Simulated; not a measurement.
# HgSnAg2S4, PBE: a self-consistent calculation at fixed positions

Program: an electronic-structure code (development build), plane waves with its own PAW datasets. The cell is a known structure type with other elements put in, then strained and with its atoms displaced. It was generated, and needn't be a real material.

## Input

Lengths are in Å, energies in eV and positions fractional. Keys for the starting density, mixing and convergence are left out.

```yaml
crystal:
  lattice:
    - [0.027513, 5.645421, -0.003045]
    - [5.72779, 0.027513, 0.037305]
    - [2.841347, 2.839429, -5.487549]
  atoms:
    - { symbol: Hg, position: [0.978053, 0.997544, 0.004237] }
    - { symbol: Sn, position: [0.509975, 0.502149, 0.977464] }
    - { symbol: Ag, position: [0.255092, 0.765647, 0.518859] }
    - { symbol: Ag, position: [0.761368, 0.26055, 0.519709] }
    - { symbol: S, position: [0.618356, 0.610347, 0.275663] }
    - { symbol: S, position: [0.418624, 0.866695, 0.715096] }
    - { symbol: S, position: [0.120118, 0.158446, 0.255457] }
    - { symbol: S, position: [0.867624, 0.411492, 0.7399] }
kpoints:
  mp_grid: { grid: [4, 4, 3], shift: [0.0, 0.5, 0.0] }
magnetization:
  spin_polarized: false
scf:
  occupations: { method: fermi_dirac }
  lower_state_search: "off"
hamiltonian:
  pseudopotentials: { kind: paw }
  xc: pbe
basis:
  ecutwfc: 420
```

## Result

- Free energy: -38627.1068 eV per cell, -4828.3883 eV per atom (its zero depends on the PAW datasets)
- Energy extrapolated to zero smearing: -38627.1038 eV per cell
- Valence electrons: 96
- k-points at the start of the run: 24
- Spin: not polarised

Electrons near each atom are the smooth valence density's integral over a sphere (radii in Å: Hg 1.40, Sn 1.40, Ag 1.40, S 1.32). The spheres may overlap, only waves up to 11 Å⁻¹ are summed, and the values aren't ionic charges.

| Atom | Electrons |
|---|---|
| Hg 1 | 18.57 |
| Sn 2 | 12.51 |
| Ag 3 | 18.38 |
| Ag 4 | 18.40 |
| S 5 | 5.41 |
| S 6 | 5.63 |
| S 7 | 5.44 |
| S 8 | 5.67 |

Long-wave Fourier components of the smooth valence density, as its integral over the cell times exp(-iG·r), in electrons:

| h k l | d, Å | Re | Im |
|---|---|---|---|
| 0 0 1 | 5.504 | -6.76 | 5.08 |
| 0 1 0 | 5.108 | 4.25 | 0.47 |
| 0 1 1 | 5.054 | 3.42 | -2.31 |
| 1 0 1 | 5.026 | 4.61 | 0.14 |
| 1 0 0 | 5.021 | 5.11 | 4.01 |
| 1 1 1 | 4.040 | -4.03 | 10.6 |
| 1 -1 0 | 4.001 | -4.79 | 1.34 |
| 1 1 0 | 3.270 | 47.0 | -14.1 |
| 1 -1 1 | 3.252 | 49.0 | -12.0 |
| 1 1 2 | 3.244 | 47.2 | 4.96 |
| 1 -1 -1 | 3.221 | 47.4 | 15.5 |
| 0 1 -1 | 3.108 | 5.35 | 1.18 |
| 1 0 2 | 3.078 | 4.79 | -1.32 |
| 1 0 -1 | 3.075 | 5.55 | 4.16 |

This state isn't known to be the ground state.
